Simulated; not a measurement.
# AuPb2, PBE: a self-consistent calculation at fixed positions

Program: an electronic-structure code (development build), plane waves with its own PAW datasets. The cell is a known structure type with other elements put in, then strained and with its atoms displaced. It was generated, and needn't be a real material.

## Input

Lengths are in Å, energies in eV and positions fractional. Keys for the starting density, mixing and convergence are left out.

```yaml
crystal:
  lattice:
    - [-0.027913, 3.365659, -0.003186]
    - [3.359852, -0.027913, -0.029642]
    - [1.723204, 1.675025, -6.471721]
  atoms:
    - { symbol: Au, position: [0.963618, 0.058101, 0.004829] }
    - { symbol: Pb, position: [0.449959, 0.349576, 0.256281] }
    - { symbol: Pb, position: [0.650358, 0.629301, 0.730199] }
kpoints:
  mp_grid: { grid: [6, 6, 3], shift: [0.0, 0.5, 0.5] }
magnetization:
  spin_polarized: false
scf:
  occupations: { method: fermi_dirac }
  lower_state_search: "off"
hamiltonian:
  pseudopotentials: { kind: paw }
  xc: pbe
basis:
  ecutwfc: 420
```

## Result

- Free energy: -36961.4000 eV per cell, -12320.4667 eV per atom (its zero depends on the PAW datasets)
- Energy extrapolated to zero smearing: -36961.3826 eV per cell
- Valence electrons: 47
- k-points at the start of the run: 54
- Spin: not polarised

Electrons near each atom are the smooth valence density's integral over a sphere (radii in Å: Au 1.40, Pb 1.40). The spheres may overlap, only waves up to 11 Å⁻¹ are summed, and the values aren't ionic charges.

| Atom | Electrons |
|---|---|
| Au 1 | 18.04 |
| Pb 2 | 12.16 |
| Pb 3 | 12.07 |

Long-wave Fourier components of the smooth valence density, as its integral over the cell times exp(-iG·r), in electrons:

| h k l | d, Å | Re | Im |
|---|---|---|---|
| 0 0 1 | 6.455 | 15.0 | -0.60 |
| 0 1 1 | 3.265 | 0.06 | -6.11 |
| 1 0 1 | 3.258 | 4.17 | 4.77 |
| 1 0 0 | 3.255 | -0.22 | 6.89 |
| 0 1 0 | 3.237 | 1.41 | -5.15 |
| 0 0 2 | 3.227 | -3.34 | -2.10 |
| 0 1 2 | 2.671 | 19.3 | -2.88 |
| 1 0 2 | 2.654 | 21.5 | -0.89 |
| 1 0 -1 | 2.648 | 17.9 | -0.25 |
| 0 1 -1 | 2.625 | 20.2 | -3.14 |
| 1 -1 0 | 2.397 | 17.8 | 1.12 |
| 1 1 1 | 2.358 | 19.6 | -3.74 |
| 1 -1 -1 | 2.256 | 8.36 | 4.27 |
| 1 -1 1 | 2.239 | 3.86 | 5.59 |

This state isn't known to be the ground state.
